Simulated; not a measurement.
# Be4AsP3, a composed functional: a self-consistent calculation at fixed positions

Program: an electronic-structure code (development build), plane waves with its own PAW datasets. The cell is a crystal's, with a point defect. It was generated, and needn't be a real material.

## Input

Lengths are in Å, energies in eV and positions fractional. Keys for the starting density, mixing and convergence are left out.

```yaml
crystal:
  lattice:
    - [-4.76698, 0.039272, -0.016317]
    - [0.016317, -0.056205, 4.957983]
    - [2.352376, 4.923662, 2.430945]
  atoms:
    - { symbol: Be, position: [0.943484, 0.969301, 0.993262] }
    - { symbol: Be, position: [0.514269, 0.522473, 0.047644] }
    - { symbol: Be, position: [0.78661, 0.741638, 0.501371] }
    - { symbol: Be, position: [0.184976, 0.211448, 0.453922] }
    - { symbol: As, position: [0.716609, 0.264654, 0.498402] }
    - { symbol: P, position: [0.250836, 0.708098, 0.510707] }
    - { symbol: P, position: [0.038791, 0.420081, 0.046139] }
    - { symbol: P, position: [0.484941, 0.984238, 0.924031] }
kpoints:
  mp_grid: { grid: [4, 4, 4], shift: [0.0, 0.5, 0.0] }
magnetization:
  spin_polarized: false
scf:
  occupations: { method: gaussian, width: 0.1569 }
  lower_state_search: "off"
hamiltonian:
  pseudopotentials: { kind: paw }
  xc: { exchange: rpw86, correlation: none }
basis:
  ecutwfc: 420
```

## Result

- Free energy: -7463.7032 eV per cell, -932.9629 eV per atom (its zero depends on the PAW datasets)
- Energy extrapolated to zero smearing: -7463.6811 eV per cell
- Valence electrons: 38
- k-points at the start of the run: 32
- Spin: not polarised

Electrons near each atom are the smooth valence density's integral over a sphere (radii in Å: Be 1.31, As 1.40, P 1.39). The spheres may overlap, only waves up to 11 Å⁻¹ are summed, and the values aren't ionic charges.

| Atom | Electrons |
|---|---|
| Be 1 | 1.87 |
| Be 2 | 1.99 |
| Be 3 | 1.67 |
| Be 4 | 2.13 |
| As 5 | 14.17 |
| P 6 | 4.41 |
| P 7 | 4.54 |
| P 8 | 4.58 |

Long-wave Fourier components of the smooth valence density, as its integral over the cell times exp(-iG·r), in electrons:

| h k l | d, Å | Re | Im |
|---|---|---|---|
| 0 0 1 | 4.970 | -9.72 | 0.02 |
| 0 1 0 | 4.476 | -1.39 | -10.0 |
| 0 1 1 | 4.396 | 0.71 | 10.8 |
| 1 0 0 | 4.325 | -1.99 | 8.21 |
| 1 0 -1 | 4.271 | 2.00 | -7.31 |
| 1 -1 -1 | 3.447 | 8.60 | 5.64 |
| 1 1 0 | 3.425 | 8.59 | 0.67 |
| 1 -1 0 | 2.869 | -11.9 | -1.17 |
| 1 1 -1 | 2.825 | -12.3 | -1.58 |
| 1 1 1 | 2.815 | -12.5 | -2.14 |
| 1 -1 -2 | 2.797 | -11.6 | -0.83 |
| 0 1 -1 | 2.784 | 1.94 | 6.45 |
| 1 0 1 | 2.741 | 1.68 | -9.03 |
| 0 1 2 | 2.726 | -1.12 | -5.92 |

This state isn't known to be the ground state.
